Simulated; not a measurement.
# La6Si8Br2, PBE: a self-consistent calculation at fixed positions

Program: an electronic-structure code (development build), plane waves with its own PAW datasets. The cell is a known structure type with other elements put in, then strained and with its atoms displaced. It was generated, and needn't be a real material.

## Input

Lengths are in Å, energies in eV and positions fractional. Keys for the starting density, mixing and convergence are left out.

```yaml
crystal:
  lattice:
    - [-4.162259, 4.002453, 5.422295]
    - [3.91658, -4.164597, 5.362046]
    - [4.180145, 4.182484, -5.53924]
  atoms:
    - { symbol: La, position: [0.253629, 0.260793, 0.005243] }
    - { symbol: La, position: [0.744068, 0.75176, 0.005249] }
    - { symbol: La, position: [0.672376, 0.833111, 0.51519] }
    - { symbol: La, position: [0.831998, 0.352501, 0.178125] }
    - { symbol: La, position: [0.318642, 0.139245, 0.47607] }
    - { symbol: La, position: [0.189566, 0.670332, 0.859616] }
    - { symbol: Si, position: [0.326804, 0.583922, 0.521517] }
    - { symbol: Si, position: [0.526653, 0.019325, 0.193372] }
    - { symbol: Si, position: [0.050852, 0.828849, 0.504419] }
    - { symbol: Si, position: [0.848109, 0.357144, 0.792314] }
    - { symbol: Si, position: [0.105412, 0.646082, 0.167159] }
    - { symbol: Si, position: [0.980766, 0.180156, 0.521027] }
    - { symbol: Si, position: [0.417368, 0.919997, 0.753757] }
    - { symbol: Si, position: [0.637689, 0.433685, 0.518087] }
    - { symbol: Br, position: [0.032132, 0.984697, 0.017887] }
    - { symbol: Br, position: [0.46904, 0.50178, 0.985261] }
kpoints:
  mp_grid: { grid: [3, 3, 3], shift: [0.5, 0.0, 0.5] }
magnetization:
  spin_polarized: false
scf:
  occupations: { method: fermi_dirac }
  lower_state_search: "off"
hamiltonian:
  pseudopotentials: { kind: paw }
  xc: pbe
basis:
  ecutwfc: 420
```

## Result

- Free energy: -48162.3808 eV per cell, -3010.1488 eV per atom (its zero depends on the PAW datasets)
- Energy extrapolated to zero smearing: -48162.2094 eV per cell
- Valence electrons: 112
- k-points at the start of the run: 14
- Spin: not polarised

Electrons near each atom are the smooth valence density's integral over a sphere (radii in Å: La 1.40, Si 1.40, Br 1.40). The spheres may overlap, only waves up to 11 Å⁻¹ are summed, and the values aren't ionic charges.

| Atom | Electrons |
|---|---|
| La 1 | 8.43 |
| La 2 | 8.44 |
| La 3 | 8.23 |
| La 4 | 8.23 |
| La 5 | 8.33 |
| La 6 | 8.48 |
| Si 7 | 3.42 |
| Si 8 | 3.26 |
| Si 9 | 3.33 |
| Si 10 | 3.43 |
| Si 11 | 3.46 |
| Si 12 | 3.19 |
| Si 13 | 3.53 |
| Si 14 | 3.27 |
| Br 15 | 6.39 |
| Br 16 | 6.47 |

Long-wave Fourier components of the smooth valence density, as its integral over the cell times exp(-iG·r), in electrons:

| h k l | d, Å | Re | Im |
|---|---|---|---|
| 1 0 -1 | 6.612 | -0.10 | -0.60 |
| 0 1 -1 | 6.609 | -1.98 | 2.89 |
| 1 0 0 | 6.426 | 0.37 | -4.45 |
| 0 1 0 | 6.335 | -0.76 | 3.59 |
| 0 0 1 | 5.763 | 11.5 | -0.45 |
| 1 -1 0 | 5.743 | 9.00 | -1.05 |
| 1 1 -1 | 5.386 | 8.61 | -0.05 |
| 1 -1 1 | 4.091 | 0.84 | 0.33 |
| 1 -1 -1 | 4.045 | 7.46 | 0.46 |
| 1 1 -2 | 4.042 | -4.09 | 1.54 |
| 2 0 -1 | 3.951 | -5.41 | 1.92 |
| 0 2 -1 | 3.907 | -4.53 | 2.63 |
| 1 1 0 | 3.836 | -5.57 | -2.57 |
| 0 1 -2 | 3.512 | 8.97 | 3.80 |

This state isn't known to be the ground state.
